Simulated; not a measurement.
# GaTiNi2, PBEsol with spin-orbit coupling: a self-consistent calculation at fixed positions

Program: an electronic-structure code (development build), plane waves with its own PAW datasets. The cell is a known structure type with other elements put in, at an estimated volume. It was generated, and needn't be a real material.

## Input

Lengths are in Å, energies in eV and positions fractional. Keys for the starting density, mixing and convergence are left out.

```yaml
crystal:
  lattice:
    - [0.0, 2.888601, 2.888601]
    - [2.888601, 0.0, 2.888601]
    - [2.888601, 2.888601, 0.0]
  atoms:
    - { symbol: Ga, position: [0.0, 0.0, 0.0] }
    - { symbol: Ti, position: [0.5, 0.5, 0.5] }
    - { symbol: Ni, position: [0.25, 0.25, 0.25], spin: 1.11, spin_axis: [0.0, 0.0, 1.0] }
    - { symbol: Ni, position: [0.75, 0.75, 0.75], spin: 1.11, spin_axis: [0.86603, 0.0, -0.5] }
kpoints:
  mp_grid: { grid: [5, 5, 5], shift: [0.0, 0.0, 0.0] }
magnetization:
  noncollinear: true
  spin_orbit: true
scf:
  occupations: { method: fermi_dirac, width: 0.0826 }
hamiltonian:
  pseudopotentials: { kind: paw_fr }
  xc: pbesol
basis:
  ecutwfc: 420
```

## Result

The moments were held by a constraint that the input above leaves out: spin_locking {"lock_directions": true}.

- Free energy: -17830.1443 eV per cell, -4457.5361 eV per atom (its zero depends on the PAW datasets)
- Energy extrapolated to zero smearing: -17830.1047 eV per cell
- Valence electrons: 61
- k-points at the start of the run: 75
- Spin: spinor wavefunctions, with every site's spin moment under 0.01 μB

Electrons near each atom are the smooth valence density's integral over a sphere (radii in Å: Ga 1.40, Ti 1.40, Ni 1.38). The spheres may overlap, only waves up to 11 Å⁻¹ are summed, and the values aren't ionic charges.

| Atom | Electrons |
|---|---|
| Ga 1 | 12.49 |
| Ti 2 | 11.15 |
| Ni 3 | 17.94 |
| Ni 4 | 17.94 |

Long-wave Fourier components of the smooth valence density, as its integral over the cell times exp(-iG·r), in electrons:

| h k l | d, Å | Re | Im |
|---|---|---|---|
| 0 0 1 | 3.336 | 1.72 | 0.00 |
| 0 1 0 | 3.336 | 1.72 | 0.00 |
| 1 0 0 | 3.336 | 1.72 | 0.00 |
| 1 1 1 | 3.336 | 1.72 | 0.00 |
| 0 1 1 | 2.889 | -10.8 | 0.00 |
| 1 0 1 | 2.889 | -10.8 | 0.00 |
| 1 1 0 | 2.889 | -10.8 | 0.00 |
| 0 1 -1 | 2.042 | 33.2 | 0.00 |
| 1 0 -1 | 2.042 | 33.2 | 0.00 |
| 1 1 2 | 2.042 | 33.2 | 0.00 |
| 1 2 1 | 2.042 | 33.2 | 0.00 |
| 1 -1 0 | 2.042 | 33.2 | 0.00 |
| 2 1 1 | 2.042 | 33.2 | 0.00 |
| 0 1 2 | 1.742 | 2.24 | 0.00 |
